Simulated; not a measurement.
# Cu3Se4V, PBE: a self-consistent calculation at fixed positions

Program: an electronic-structure code (development build), plane waves with its own PAW datasets. The cell is a crystal's, with a point defect. It was generated, and needn't be a real material.

## Input

Lengths are in Å, energies in eV and positions fractional. Keys for the starting density, mixing and convergence are left out.

```yaml
crystal:
  lattice:
    - [5.613159, 0.05074, -0.031337]
    - [0.05074, 5.563566, 0.28143]
    - [-0.031337, 0.28143, 5.477292]
  atoms:
    - { symbol: Cu, position: [0.997699, 0.501294, 0.505844] }
    - { symbol: Cu, position: [0.497908, 0.002175, 0.505597] }
    - { symbol: Se, position: [0.500473, 0.492741, 0.012078] }
    - { symbol: V, position: [0.515839, 0.50828, 0.498702] }
    - { symbol: Cu, position: [0.246288, 0.257272, 0.25307] }
    - { symbol: Se, position: [0.269135, 0.754663, 0.752181] }
    - { symbol: Se, position: [0.744816, 0.751832, 0.250065] }
    - { symbol: Se, position: [0.747804, 0.254428, 0.736488] }
kpoints:
  mp_grid: { grid: [3, 3, 4], shift: [0.0, 0.5, 0.5] }
magnetization:
  spin_polarized: false
scf:
  occupations: { method: fermi_dirac, width: 0.1264 }
  lower_state_search: "off"
hamiltonian:
  pseudopotentials: { kind: paw }
  xc: pbe
basis:
  ecutwfc: 420
```

## Result

- Free energy: -44661.9097 eV per cell, -5582.7387 eV per atom (its zero depends on the PAW datasets)
- Energy extrapolated to zero smearing: -44661.7631 eV per cell
- Valence electrons: 134
- k-points at the start of the run: 18
- Spin: not polarised

Electrons near each atom are the smooth valence density's integral over a sphere (radii in Å: Cu 1.40, Se 1.40, V 1.40). The spheres may overlap, only waves up to 11 Å⁻¹ are summed, and the values aren't ionic charges.

| Atom | Electrons |
|---|---|
| Cu 1 | 18.71 |
| Cu 2 | 18.74 |
| Se 3 | 15.30 |
| V 4 | 12.62 |
| Cu 5 | 18.54 |
| Se 6 | 15.21 |
| Se 7 | 15.24 |
| Se 8 | 15.30 |

Long-wave Fourier components of the smooth valence density, as its integral over the cell times exp(-iG·r), in electrons:

| h k l | d, Å | Re | Im |
|---|---|---|---|
| 1 0 0 | 5.612 | -27.1 | -2.05 |
| 0 1 0 | 5.541 | -25.7 | -3.53 |
| 0 0 1 | 5.456 | -33.3 | -3.32 |
| 0 1 1 | 4.102 | -6.15 | 2.34 |
| 1 1 0 | 3.981 | -13.8 | -2.93 |
| 1 0 -1 | 3.937 | 0.96 | -1.32 |
| 1 -1 0 | 3.906 | -6.28 | 0.36 |
| 1 0 1 | 3.887 | -6.30 | -2.36 |
| 0 1 -1 | 3.704 | 1.10 | -1.01 |
| 1 1 1 | 3.319 | 34.5 | 49.5 |
| 1 -1 -1 | 3.305 | 32.3 | 52.2 |
| 1 1 -1 | 3.122 | 29.6 | -44.1 |
| 1 -1 1 | 3.061 | 33.2 | -48.8 |
| 2 0 0 | 2.806 | 1.35 | 0.02 |

This state isn't known to be the ground state.
